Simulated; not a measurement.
# BaRb2Li2Ge2, a composed functional: a self-consistent calculation at fixed positions

Program: an electronic-structure code (development build), plane waves with its own PAW datasets. The cell is a known structure type with other elements put in, at an estimated volume. It was generated, and needn't be a real material.

## Input

Lengths are in Å, energies in eV and positions fractional. Keys for the starting density, mixing and convergence are left out.

```yaml
crystal:
  lattice:
    - [2.628194, 4.552161, 0.0]
    - [-2.628194, 4.552161, 0.0]
    - [-2.628194, 1.517383, 9.970835]
  atoms:
    - { symbol: Ba, position: [0.0, 0.0, 0.0] }
    - { symbol: Rb, position: [0.86439, 0.27122, 0.59317] }
    - { symbol: Rb, position: [0.13561, 0.72878, 0.40683] }
    - { symbol: Li, position: [0.42941, 0.14118, 0.28823] }
    - { symbol: Li, position: [0.57059, 0.85882, 0.71177] }
    - { symbol: Ge, position: [0.7579, 0.4842, 0.2737] }
    - { symbol: Ge, position: [0.2421, 0.5158, 0.7263] }
kpoints:
  mp_grid: { grid: [3, 3, 1], shift: [0, 0, 0] }
magnetization:
  spin_polarized: false
scf:
  occupations: { method: fermi_dirac }
hamiltonian:
  pseudopotentials: { kind: paw }
  xc: { preset: r2scan0, exx: 0.255 }
basis:
  ecutwfc: 500
```

## Result

The hybrid ran on the mesh above. Its free energy and density were then corrected to a 4×4×2 mesh, by adding the change that an r2SCAN run showed between the two meshes.

- Free energy: -21532.8999 eV per cell, -3076.1286 eV per atom (its zero depends on the PAW datasets)
- Valence electrons: 62
- k-points at the start of the run: 4
- Spin: not polarised

Electrons near each atom are the smooth valence density's integral over a sphere (radii in Å: Ba 1.40, Rb 1.40, Li 1.40, Ge 1.40). The spheres may overlap, only waves up to 11 Å⁻¹ are summed, and the values aren't ionic charges.

| Atom | Electrons |
|---|---|
| Ba 1 | 7.26 |
| Rb 2 | 7.55 |
| Rb 3 | 7.55 |
| Li 4 | 2.46 |
| Li 5 | 2.46 |
| Ge 6 | 12.69 |
| Ge 7 | 12.69 |

Long-wave Fourier components of the smooth valence density, as its integral over the cell times exp(-iG·r), in electrons:

| h k l | d, Å | Re | Im |
|---|---|---|---|
| 0 0 1 | 9.971 | -10.2 | 0.00 |
| 0 0 2 | 4.985 | -16.4 | 0.00 |
| 0 1 1 | 4.500 | 10.9 | 0.00 |
| 1 0 0 | 4.500 | 10.9 | 0.00 |
| 1 1 0 | 4.500 | 10.9 | 0.00 |
| 0 1 0 | 4.355 | -16.3 | 0.00 |
| 1 0 -1 | 4.355 | -16.4 | 0.00 |
| 1 1 1 | 4.355 | -16.4 | 0.00 |
| 1 0 1 | 3.888 | 15.3 | 0.00 |
| 1 1 -1 | 3.888 | 15.3 | 0.00 |
| 0 1 2 | 3.888 | 15.2 | 0.00 |
| 1 1 2 | 3.623 | 7.86 | 0.00 |
| 0 1 -1 | 3.623 | 7.82 | 0.00 |
| 1 0 -2 | 3.623 | 7.86 | 0.00 |

This state isn't known to be the ground state.
